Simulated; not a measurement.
# Ag4Hg2S4, PBEsol: a self-consistent calculation at fixed positions

Program: an electronic-structure code (development build), plane waves with its own PAW datasets. The cell is disordered. It was generated, and needn't be a real material.

## Input

Lengths are in Å, energies in eV and positions fractional. Keys for the starting density, mixing and convergence are left out.

```yaml
crystal:
  lattice:
    - [5.965833, -0.125928, 0.286521]
    - [-0.07373, 6.670686, -0.22381]
    - [-0.16079, -0.819777, 5.594588]
  atoms:
    - { symbol: Ag, position: [0.83182, 0.088336, 0.287519] }
    - { symbol: Ag, position: [0.385508, 0.374892, 0.316159] }
    - { symbol: Ag, position: [0.113358, 0.666308, 0.093593] }
    - { symbol: Ag, position: [0.962045, 0.776228, 0.622067] }
    - { symbol: Hg, position: [0.372984, 0.966221, 0.441863] }
    - { symbol: Hg, position: [0.076049, 0.30589, 0.710851] }
    - { symbol: S, position: [0.623764, 0.314286, 0.766281] }
    - { symbol: S, position: [0.214189, 0.047834, 0.986834] }
    - { symbol: S, position: [0.521996, 0.679084, 0.754729] }
    - { symbol: S, position: [0.668111, 0.68778, 0.236187] }
kpoints:
  mp_grid: { grid: [3, 3, 3], shift: [0.5, 0.5, 0.5] }
magnetization:
  spin_polarized: false
scf:
  occupations: { method: fermi_dirac }
  lower_state_search: "off"
hamiltonian:
  pseudopotentials: { kind: paw }
  xc: pbesol
basis:
  ecutwfc: 420
```

## Result

- Free energy: -60960.9192 eV per cell, -6096.0919 eV per atom (its zero depends on the PAW datasets)
- Energy extrapolated to zero smearing: -60960.8476 eV per cell
- Valence electrons: 140
- k-points at the start of the run: 14
- Spin: not polarised

Electrons near each atom are the smooth valence density's integral over a sphere (radii in Å: Ag 1.40, Hg 1.40, S 1.32). The spheres may overlap, only waves up to 11 Å⁻¹ are summed, and the values aren't ionic charges.

| Atom | Electrons |
|---|---|
| Ag 1 | 17.84 |
| Ag 2 | 17.87 |
| Ag 3 | 17.89 |
| Ag 4 | 17.85 |
| Hg 5 | 18.52 |
| Hg 6 | 18.52 |
| S 7 | 4.98 |
| S 8 | 5.08 |
| S 9 | 4.94 |
| S 10 | 5.06 |

Long-wave Fourier components of the smooth valence density, as its integral over the cell times exp(-iG·r), in electrons:

| h k l | d, Å | Re | Im |
|---|---|---|---|
| 0 1 0 | 6.566 | 6.71 | 0.69 |
| 1 0 0 | 5.970 | 18.6 | -20.5 |
| 0 0 1 | 5.566 | -23.2 | -13.5 |
| 0 1 -1 | 4.673 | -15.3 | 15.2 |
| 1 -1 0 | 4.485 | 1.96 | -1.40 |
| 1 1 0 | 4.352 | -1.63 | 19.9 |
| 1 0 1 | 4.105 | 7.83 | 18.4 |
| 1 0 -1 | 4.038 | 9.54 | -20.3 |
| 0 1 1 | 3.917 | -17.6 | -2.77 |
| 1 -1 1 | 3.745 | -4.38 | 5.74 |
| 1 1 -1 | 3.618 | -12.8 | 20.7 |
| 1 -1 -1 | 3.285 | -11.6 | 1.11 |
| 0 2 0 | 3.283 | -15.0 | 4.38 |
| 1 1 1 | 3.265 | 29.3 | -11.8 |

This state isn't known to be the ground state.
